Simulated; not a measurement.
# Mg, PBE: a self-consistent calculation at fixed positions

Program: an electronic-structure code (development build), plane waves with its own PAW datasets. The system is an isolated atom, molecule or cluster in a periodic box.

## Input

Lengths are in Å, energies in eV and positions fractional. Keys for the starting density, mixing and convergence are left out.

```yaml
crystal:
  lattice:
    - [5.902152, 0.0, 0.0]
    - [0.0, 5.897342, 0.0]
    - [0.0, 0.0, 9.619312]
  atoms:
    - { symbol: Mg, position: [0.940912, 0.389863, 0.945493] }
kpoints:
  mp_grid: { grid: [1, 1, 1], shift: [0.0, 0.0, 0.0] }
magnetization:
  spin_polarized: false
scf:
  occupations: { method: fermi_dirac }
  lower_state_search: "off"
hamiltonian:
  pseudopotentials: { kind: paw }
  xc: pbe
basis:
  ecutwfc: 420
```

## Result

- Free energy: -1922.8077 eV per cell, -1922.8077 eV per atom (its zero depends on the PAW datasets)
- Energy extrapolated to zero smearing: -1922.8077 eV per cell
- Valence electrons: 10
- k-points at the start of the run: 1
- Spin: not polarised

Electrons near each atom are the smooth valence density's integral over a sphere (radii in Å: Mg 1.40). The spheres may overlap, only waves up to 11 Å⁻¹ are summed, and the values aren't ionic charges.

| Atom | Electrons |
|---|---|
| Mg 1 | 8.65 |

Long-wave Fourier components of the smooth valence density, as its integral over the cell times exp(-iG·r), in electrons:

| h k l | d, Å | Re | Im |
|---|---|---|---|
| 0 0 1 | 9.619 | 8.93 | 3.18 |
| 1 0 0 | 5.902 | 8.10 | 3.15 |
| 0 1 0 | 5.897 | -6.69 | -5.54 |
| 1 0 1 | 5.031 | 6.34 | 5.49 |
| 1 0 -1 | 5.031 | 8.38 | 0.24 |
| 0 1 1 | 5.028 | -4.29 | -7.21 |
| 0 1 -1 | 5.028 | -7.88 | -2.87 |
| 0 0 2 | 4.810 | 6.49 | 5.30 |
| 1 1 0 | 4.172 | -3.85 | -6.93 |
| 1 -1 0 | 4.172 | -7.52 | 2.50 |
| 1 1 1 | 3.827 | -1.27 | -7.62 |
| 1 1 -1 | 3.827 | -5.80 | -5.10 |
| 1 -1 1 | 3.827 | -7.72 | -0.17 |
| 1 -1 -1 | 3.827 | -6.09 | 4.75 |

This state isn't known to be the ground state.
